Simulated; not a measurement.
# Pb2O7N2F2, r2SCAN: a self-consistent calculation at fixed positions

Program: an electronic-structure code (development build), plane waves with its own PAW datasets. The cell is strained, with displaced atoms. It was generated, and needn't be a real material.

## Input

Lengths are in Å, energies in eV and positions fractional. Keys for the starting density, mixing and convergence are left out.

```yaml
crystal:
  lattice:
    - [-5.062234, -0.231143, 0.125774]
    - [-0.11939, -0.240963, 4.970675]
    - [0.276863, 7.167296, 2.115723]
  atoms:
    - { symbol: Pb, position: [0.008806, 0.143282, 0.759358] }
    - { symbol: Pb, position: [0.004522, 0.864491, 0.25481] }
    - { symbol: O, position: [0.495535, 0.278593, 0.756339] }
    - { symbol: O, position: [0.50818, 0.05435, 0.233291] }
    - { symbol: O, position: [0.293805, 0.673909, 0.617422] }
    - { symbol: O, position: [0.731847, 0.266561, 0.38036] }
    - { symbol: O, position: [0.683272, 0.697608, 0.620506] }
    - { symbol: O, position: [0.289334, 0.283441, 0.383032] }
    - { symbol: "N", position: [0.48505, 0.539056, 0.663464] }
    - { symbol: "N", position: [0.508612, 0.20785, 0.319573] }
    - { symbol: F, position: [0.741924, 0.780211, 0.999326] }
    - { symbol: F, position: [0.251876, 0.778915, 0.002258] }
    - { symbol: O, position: [0.017578, 0.282931, 0.994964] }
kpoints:
  mp_grid: { grid: [4, 4, 3], shift: [0.0, 0.0, 0.0] }
magnetization:
  spin_polarized: false
scf:
  occupations: { method: fermi_dirac }
  lower_state_search: "off"
hamiltonian:
  pseudopotentials: { kind: paw }
  xc: r2scan
basis:
  ecutwfc: 500
```

## Result

- Free energy: -30193.1217 eV per cell, -2322.5478 eV per atom (its zero depends on the PAW datasets)
- Energy extrapolated to zero smearing: -30192.9422 eV per cell
- Valence electrons: 94
- k-points at the start of the run: 26
- Spin: not polarised

Electrons near each atom are the smooth valence density's integral over a sphere (radii in Å: Pb 1.40, O 0.95, N 1.02, F 0.96). The spheres may overlap, only waves up to 11 Å⁻¹ are summed, and the values aren't ionic charges.

| Atom | Electrons |
|---|---|
| Pb 1 | 11.84 |
| Pb 2 | 11.72 |
| O 3 | 5.84 |
| O 4 | 6.34 |
| O 5 | 6.26 |
| O 6 | 5.97 |
| O 7 | 5.82 |
| O 8 | 5.86 |
| N 9 | 6.81 |
| N 10 | 7.14 |
| F 11 | 6.59 |
| F 12 | 6.61 |
| O 13 | 5.44 |

Long-wave Fourier components of the smooth valence density, as its integral over the cell times exp(-iG·r), in electrons:

| h k l | d, Å | Re | Im |
|---|---|---|---|
| 0 0 1 | 7.240 | -0.39 | -0.07 |
| 1 0 0 | 5.043 | 2.01 | -1.61 |
| 0 1 0 | 4.826 | 10.0 | -3.53 |
| 0 1 1 | 4.551 | 8.99 | -4.09 |
| 1 0 -1 | 4.321 | 10.4 | 0.60 |
| 1 0 1 | 3.977 | 12.5 | -1.13 |
| 0 1 -1 | 3.634 | 6.35 | 18.4 |
| 0 0 2 | 3.620 | -12.1 | 0.75 |
| 1 1 0 | 3.616 | 9.83 | 3.57 |
| 1 1 1 | 3.397 | 11.8 | 1.57 |
| 1 -1 0 | 3.370 | 9.98 | -0.59 |
| 1 -1 -1 | 3.360 | 13.3 | -5.74 |
| 0 1 2 | 3.301 | 9.20 | 19.7 |
| 1 1 -1 | 3.094 | -19.3 | -12.9 |

This state isn't known to be the ground state.
